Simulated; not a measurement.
# Ni4F2Si4, r2SCAN +U: a self-consistent calculation at fixed positions

Program: an electronic-structure code (development build), plane waves with its own PAW datasets. The cell is a known structure type with other elements put in, at an estimated volume. It was generated, and needn't be a real material.

## Input

Lengths are in Å, energies in eV and positions fractional. Keys for the starting density, mixing and convergence are left out.

```yaml
crystal:
  lattice:
    - [1.82230816, 5.46692347, -4.3254859]
    - [3.64461532, 0.0, 0.0]
    - [-1.82230816, 1.82230716, 4.3254859]
  atoms:
    - { symbol: Ni, position: [0.125, 0.25, 0.625], spin: 2.0 }
    - { symbol: Ni, position: [0.625, 0.25, 0.125], spin: -2.0 }
    - { symbol: Ni, position: [0.375, 0.75, 0.875], spin: 2.0 }
    - { symbol: Ni, position: [0.875, 0.75, 0.375], spin: -2.0 }
    - { symbol: F, position: [0.0, 0.0, 0.0] }
    - { symbol: F, position: [0.5, 0.0, 0.5] }
    - { symbol: Si, position: [0.3145, 0.371, 0.0565] }
    - { symbol: Si, position: [0.8145, 0.371, 0.5565] }
    - { symbol: Si, position: [0.1855, 0.629, 0.4435] }
    - { symbol: Si, position: [0.6855, 0.629, 0.9435] }
kpoints:
  mp_grid: { grid: [3, 5, 4], shift: [0.0, 0.5, 0.5] }
magnetization:
  spin_polarized: true
scf:
  occupations: { method: fermi_dirac, width: 0.0387 }
hamiltonian:
  pseudopotentials: { kind: paw }
  xc: r2scan
  hubbard:
    projectors: all-electron-ortho-atomic
    sites: [{ species: Ni, l: d, u_eff: 1.38 }]
basis:
  ecutwfc: 500
```

## Result

- Free energy: -27549.4163 eV per cell, -2754.9416 eV per atom (its zero depends on the PAW datasets)
- Energy extrapolated to zero smearing: -27549.3996 eV per cell
- Valence electrons: 102
- k-points at the start of the run: 30
- Spin: collinear, with every site's spin moment under 0.01 μB

Electrons near each atom are the smooth valence density's integral over a sphere (radii in Å: Ni 1.38, F 0.96, Si 1.40). The spheres may overlap, only waves up to 11 Å⁻¹ are summed, and the values aren't ionic charges.

| Atom | Electrons |
|---|---|
| Ni 1 | 18.66 |
| Ni 2 | 18.66 |
| Ni 3 | 18.66 |
| Ni 4 | 18.66 |
| F 5 | 6.64 |
| F 6 | 6.64 |
| Si 7 | 4.43 |
| Si 8 | 4.43 |
| Si 9 | 4.43 |
| Si 10 | 4.43 |

Long-wave Fourier components of the smooth valence density, as its integral over the cell times exp(-iG·r), in electrons:

| h k l | d, Å | Re | Im |
|---|---|---|---|
| 1 0 -1 | 4.325 | -50.5 | 0.00 |
| 2 0 0 | 3.359 | 7.75 | 0.00 |
| 1 1 -1 | 3.359 | 7.75 | 0.00 |
| 0 1 0 | 3.359 | 7.75 | 0.00 |
| 1 0 1 | 3.359 | 7.75 | 0.00 |
| 1 -1 1 | 2.577 | -37.6 | 0.00 |
| 2 1 0 | 2.577 | -37.6 | 0.00 |
| 3 0 -1 | 2.261 | 10.1 | 0.00 |
| 1 -1 -1 | 2.261 | 10.1 | 0.00 |
| 2 1 -2 | 2.261 | 10.0 | 0.00 |
| 0 0 2 | 2.261 | 10.0 | 0.00 |
| 2 -1 0 | 2.214 | 54.4 | 0.00 |
| 3 1 -1 | 2.214 | 54.4 | 0.00 |
| 0 1 -2 | 2.214 | 54.4 | 0.00 |

This state isn't known to be the ground state.
